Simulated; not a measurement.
# Au4CoGe2S7, r2SCAN: a self-consistent calculation at fixed positions

Program: an electronic-structure code (development build), plane waves with its own PAW datasets. The cell is a known structure type with other elements put in, then strained and with its atoms displaced. It was generated, and needn't be a real material.

## Input

Lengths are in Å, energies in eV and positions fractional. Keys for the starting density, mixing and convergence are left out.

```yaml
crystal:
  lattice:
    - [-0.099365, 5.732513, 0.013597]
    - [5.98483, -2.975374, 0.004157]
    - [1.255447, -0.044337, -8.372536]
  atoms:
    - { symbol: Au, position: [0.820694, 0.29914, 0.037199] }
    - { symbol: Au, position: [0.620727, 0.742447, 0.950229] }
    - { symbol: Au, position: [0.385026, 0.41729, 0.361173] }
    - { symbol: Au, position: [0.989868, 0.560698, 0.634103] }
    - { symbol: Co, position: [0.734912, 0.980945, 0.506384] }
    - { symbol: Ge, position: [0.167666, 0.85037, 0.198529] }
    - { symbol: Ge, position: [0.293806, 0.166598, 0.772882] }
    - { symbol: S, position: [0.9556, 0.975547, 0.988834] }
    - { symbol: S, position: [0.5089, 0.143991, 0.285107] }
    - { symbol: S, position: [0.370289, 0.851852, 0.699998] }
    - { symbol: S, position: [0.226359, 0.602446, 0.143658] }
    - { symbol: S, position: [0.62619, 0.410182, 0.843751] }
    - { symbol: S, position: [0.813905, 0.683421, 0.403817] }
    - { symbol: S, position: [0.076662, 0.295096, 0.564706] }
kpoints:
  mp_grid: { grid: [4, 3, 2], shift: [0.5, 0.5, 0.5] }
magnetization:
  spin_polarized: false
scf:
  occupations: { method: fermi_dirac }
  lower_state_search: "off"
hamiltonian:
  pseudopotentials: { kind: paw }
  xc: r2scan
basis:
  ecutwfc: 500
```

## Result

- Free energy: -72727.6590 eV per cell, -5194.8328 eV per atom (its zero depends on the PAW datasets)
- Energy extrapolated to zero smearing: -72727.5206 eV per cell
- Valence electrons: 163
- k-points at the start of the run: 12
- Spin: not polarised

Electrons near each atom are the smooth valence density's integral over a sphere (radii in Å: Au 1.40, Co 1.39, Ge 1.40, S 1.32). The spheres may overlap, only waves up to 11 Å⁻¹ are summed, and the values aren't ionic charges.

| Atom | Electrons |
|---|---|
| Au 1 | 17.98 |
| Au 2 | 18.40 |
| Au 3 | 18.13 |
| Au 4 | 18.21 |
| Co 5 | 16.32 |
| Ge 6 | 13.48 |
| Ge 7 | 13.22 |
| S 8 | 6.29 |
| S 9 | 5.41 |
| S 10 | 5.40 |
| S 11 | 5.77 |
| S 12 | 5.88 |
| S 13 | 5.48 |
| S 14 | 5.74 |

Long-wave Fourier components of the smooth valence density, as its integral over the cell times exp(-iG·r), in electrons:

| h k l | d, Å | Re | Im |
|---|---|---|---|
| 0 0 1 | 8.375 | 0.18 | 1.75 |
| 0 1 0 | 5.869 | -7.22 | 0.74 |
| 1 -1 0 | 5.221 | -0.66 | 2.72 |
| 0 1 1 | 5.175 | 4.31 | 3.21 |
| 1 0 0 | 5.080 | 0.45 | 8.03 |
| 1 -1 -1 | 4.576 | -4.75 | -3.85 |
| 0 1 -1 | 4.506 | 0.48 | 1.69 |
| 1 0 1 | 4.462 | -11.5 | 15.1 |
| 1 -1 1 | 4.298 | -2.96 | -6.94 |
| 1 0 -1 | 4.234 | 2.92 | 3.40 |
| 0 0 2 | 4.187 | 14.2 | -2.34 |
| 0 1 2 | 3.672 | 10.0 | 1.98 |
| 1 -1 -2 | 3.383 | 5.47 | -4.71 |
| 1 0 2 | 3.329 | 3.03 | 14.1 |

This state isn't known to be the ground state.
